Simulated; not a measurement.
# Ti4C4, a composed functional +U: a self-consistent calculation at fixed positions

Program: an electronic-structure code (development build), plane waves with its own PAW datasets. The cell is a known structure type with other elements put in, then strained and with its atoms displaced. It was generated, and needn't be a real material.

## Input

Lengths are in Å, energies in eV and positions fractional. Keys for the starting density, mixing and convergence are left out.

```yaml
crystal:
  lattice:
    - [3.08879, -0.010496, 0.008241]
    - [-1.553485, 2.669317, -0.016166]
    - [0.027564, -0.046522, 10.406835]
  atoms:
    - { symbol: Ti, position: [0.315167, 0.650204, 0.125948] }
    - { symbol: Ti, position: [0.644137, 0.299164, 0.625477] }
    - { symbol: Ti, position: [0.345916, 0.66332, 0.377063] }
    - { symbol: Ti, position: [0.649207, 0.343515, 0.871367] }
    - { symbol: C, position: [0.035896, 0.012488, 0.998778] }
    - { symbol: C, position: [0.009342, 0.028779, 0.500574] }
    - { symbol: C, position: [0.661035, 0.330392, 0.252324] }
    - { symbol: C, position: [0.320127, 0.672074, 0.75848] }
kpoints:
  mp_grid: { grid: [7, 7, 2], shift: [0.0, 0.0, 0.0] }
magnetization:
  spin_polarized: false
scf:
  occupations: { method: fermi_dirac }
  lower_state_search: "off"
hamiltonian:
  pseudopotentials: { kind: paw }
  xc: { exchange: { b88: 0.7, slater: 0.3 }, correlation: vwn5 }
  hubbard:
    projectors: all-electron-ortho-atomic
    sites: [{ species: Ti, l: d, u_eff: 1.78 }]
basis:
  ecutwfc: 420
```

## Result

- Free energy: -11028.2445 eV per cell, -1378.5306 eV per atom (its zero depends on the PAW datasets)
- Energy extrapolated to zero smearing: -11028.2172 eV per cell
- Valence electrons: 64
- k-points at the start of the run: 50
- Spin: not polarised

Electrons near each atom are the smooth valence density's integral over a sphere (radii in Å: Ti 1.40, C 1.06). The spheres may overlap, only waves up to 11 Å⁻¹ are summed, and the values aren't ionic charges.

| Atom | Electrons |
|---|---|
| Ti 1 | 11.34 |
| Ti 2 | 11.34 |
| Ti 3 | 11.39 |
| Ti 4 | 11.50 |
| C 5 | 3.88 |
| C 6 | 3.92 |
| C 7 | 3.90 |
| C 8 | 3.95 |

Eigenvalues of the Hubbard occupation matrices (for one spin):

- Ti 1 3d: 0.17 0.17 0.26 0.36 0.38
- Ti 2 3d: 0.17 0.18 0.27 0.35 0.36
- Ti 3 3d: 0.17 0.17 0.26 0.36 0.37
- Ti 4 3d: 0.17 0.17 0.25 0.36 0.39

Long-wave Fourier components of the smooth valence density, as its integral over the cell times exp(-iG·r), in electrons:

| h k l | d, Å | Re | Im |
|---|---|---|---|
| 0 0 1 | 10.406 | -0.16 | 0.30 |
| 0 0 2 | 5.203 | -0.39 | 0.49 |
| 0 0 3 | 3.469 | -1.00 | -0.44 |
| 1 -1 0 | 2.680 | -10.2 | -0.18 |
| 1 0 0 | 2.664 | -12.2 | -1.74 |
| 0 1 0 | 2.664 | -10.8 | -1.36 |
| 0 0 4 | 2.602 | -17.3 | -0.57 |
| 1 -1 1 | 2.601 | 13.3 | -1.41 |
| 1 -1 -1 | 2.590 | -12.2 | -0.98 |
| 0 1 -1 | 2.586 | -13.5 | -0.42 |
| 1 0 1 | 2.581 | -10.7 | -1.78 |
| 1 0 -1 | 2.581 | 12.5 | 0.15 |
| 0 1 1 | 2.575 | 10.7 | 1.78 |
| 1 -1 2 | 2.391 | 5.96 | 2.21 |

This state isn't known to be the ground state.
